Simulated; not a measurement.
# InAu3, r2SCAN: a self-consistent calculation at fixed positions

Program: an electronic-structure code (development build), plane waves with its own PAW datasets. The cell is a known structure type with other elements put in, at an estimated volume. It was generated, and needn't be a real material.

## Input

Lengths are in Å, energies in eV and positions fractional. Keys for the starting density, mixing and convergence are left out.

```yaml
crystal:
  lattice:
    - [4.112822, 0.0, 0.0]
    - [0.0, 4.112822, 0.0]
    - [0.0, 0.0, 4.112822]
  atoms:
    - { symbol: In, position: [0.0, 0.0, 0.0] }
    - { symbol: Au, position: [0.0, 0.5, 0.5] }
    - { symbol: Au, position: [0.5, 0.0, 0.5] }
    - { symbol: Au, position: [0.5, 0.5, 0.0] }
kpoints:
  mp_grid: { grid: [5, 5, 5], shift: [0.0, 0.0, 0.0] }
magnetization:
  spin_polarized: false
scf:
  occupations: { method: fermi_dirac }
  lower_state_search: "off"
hamiltonian:
  pseudopotentials: { kind: paw }
  xc: r2scan
basis:
  ecutwfc: 500
```

## Result

- Free energy: -45102.7213 eV per cell, -11275.6803 eV per atom (its zero depends on the PAW datasets)
- Energy extrapolated to zero smearing: -45102.7036 eV per cell
- Valence electrons: 70
- k-points at the start of the run: 10
- Spin: not polarised

Electrons near each atom are the smooth valence density's integral over a sphere (radii in Å: In 1.40, Au 1.40). The spheres may overlap, only waves up to 11 Å⁻¹ are summed, and the values aren't ionic charges.

| Atom | Electrons |
|---|---|
| In 1 | 11.53 |
| Au 2 | 17.95 |
| Au 3 | 17.95 |
| Au 4 | 17.95 |

Long-wave Fourier components of the smooth valence density, as the integral over the cell of the density times exp(-iG·r), in electrons:

| h k l | d, Å | Re | Im |
|---|---|---|---|
| 0 0 1 | 4.113 | -5.13 | 0.00 |
| 0 1 0 | 4.113 | -5.13 | 0.00 |
| 1 0 0 | 4.113 | -5.13 | 0.00 |
| 0 1 1 | 2.908 | -4.09 | 0.00 |
| 0 1 -1 | 2.908 | -4.09 | 0.00 |
| 1 0 1 | 2.908 | -4.09 | 0.00 |
| 1 0 -1 | 2.908 | -4.09 | 0.00 |
| 1 1 0 | 2.908 | -4.09 | 0.00 |
| 1 -1 0 | 2.908 | -4.09 | 0.00 |
| 1 1 1 | 2.374 | 33.3 | 0.00 |
| 1 1 -1 | 2.374 | 33.3 | 0.00 |
| 1 -1 1 | 2.374 | 33.3 | 0.00 |
| 1 -1 -1 | 2.374 | 33.3 | 0.00 |
| 0 0 2 | 2.056 | 27.1 | 0.00 |

This state isn't known to be the ground state.
